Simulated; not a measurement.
# Zr2Mo4, PBE: a self-consistent calculation at fixed positions

Program: an electronic-structure code (development build), plane waves with its own PAW datasets. The cell matches entry 1523586 of the Crystallography Open Database, at 1.046 times its volume per atom.

## Input

Lengths are in Å, energies in eV and positions fractional. Keys for the starting density, mixing and convergence are left out.

```yaml
crystal:
  lattice:
    - [0.0, 3.847692, 3.847692]
    - [3.847692, 0.0, 3.847692]
    - [3.847692, 3.847692, 0.0]
  atoms:
    - { symbol: Zr, position: [0.0, 0.0, 0.0] }
    - { symbol: Zr, position: [0.25, 0.25, 0.25] }
    - { symbol: Mo, position: [0.625, 0.625, 0.625] }
    - { symbol: Mo, position: [0.125, 0.625, 0.625] }
    - { symbol: Mo, position: [0.625, 0.625, 0.125] }
    - { symbol: Mo, position: [0.625, 0.125, 0.625] }
kpoints:
  mp_grid: { grid: [4, 4, 4], shift: [0.0, 0.0, 0.0] }
magnetization:
  spin_polarized: false
scf:
  occupations: { method: fermi_dirac }
  lower_state_search: "off"
hamiltonian:
  pseudopotentials: { kind: paw }
  xc: pbe
basis:
  ecutwfc: 420
```

## Result

- Free energy: -28192.6426 eV per cell, -4698.7738 eV per atom (its zero depends on the PAW datasets)
- Energy extrapolated to zero smearing: -28192.6013 eV per cell
- Valence electrons: 80
- k-points at the start of the run: 8
- Spin: not polarised

Electrons near each atom are the smooth valence density's integral over a sphere (radii in Å: Zr 1.40, Mo 1.40). The spheres may overlap, only waves up to 11 Å⁻¹ are summed, and the values aren't ionic charges.

| Atom | Electrons |
|---|---|
| Zr 1 | 9.93 |
| Zr 2 | 9.93 |
| Mo 3 | 12.76 |
| Mo 4 | 12.76 |
| Mo 5 | 12.76 |
| Mo 6 | 12.76 |

Long-wave Fourier components of the smooth valence density, as its integral over the cell times exp(-iG·r), in electrons:

| h k l | d, Å | Re | Im |
|---|---|---|---|
| 0 0 1 | 4.443 | -6.42 | 6.42 |
| 0 1 0 | 4.443 | -6.42 | 6.42 |
| 1 0 0 | 4.443 | -6.42 | 6.42 |
| 1 1 1 | 4.443 | -6.42 | -6.42 |
| 0 1 -1 | 2.721 | 10.4 | 0.00 |
| 1 0 -1 | 2.721 | 10.4 | 0.00 |
| 1 1 2 | 2.721 | 10.4 | 0.00 |
| 1 2 1 | 2.721 | 10.4 | 0.00 |
| 1 -1 0 | 2.721 | 10.4 | 0.00 |
| 2 1 1 | 2.721 | 10.4 | 0.00 |
| 0 1 2 | 2.320 | 11.9 | 11.9 |
| 0 2 1 | 2.320 | 11.9 | 11.9 |
| 1 0 2 | 2.320 | 11.9 | 11.9 |
| 1 1 -1 | 2.320 | 11.9 | -11.9 |

This state isn't known to be the ground state.
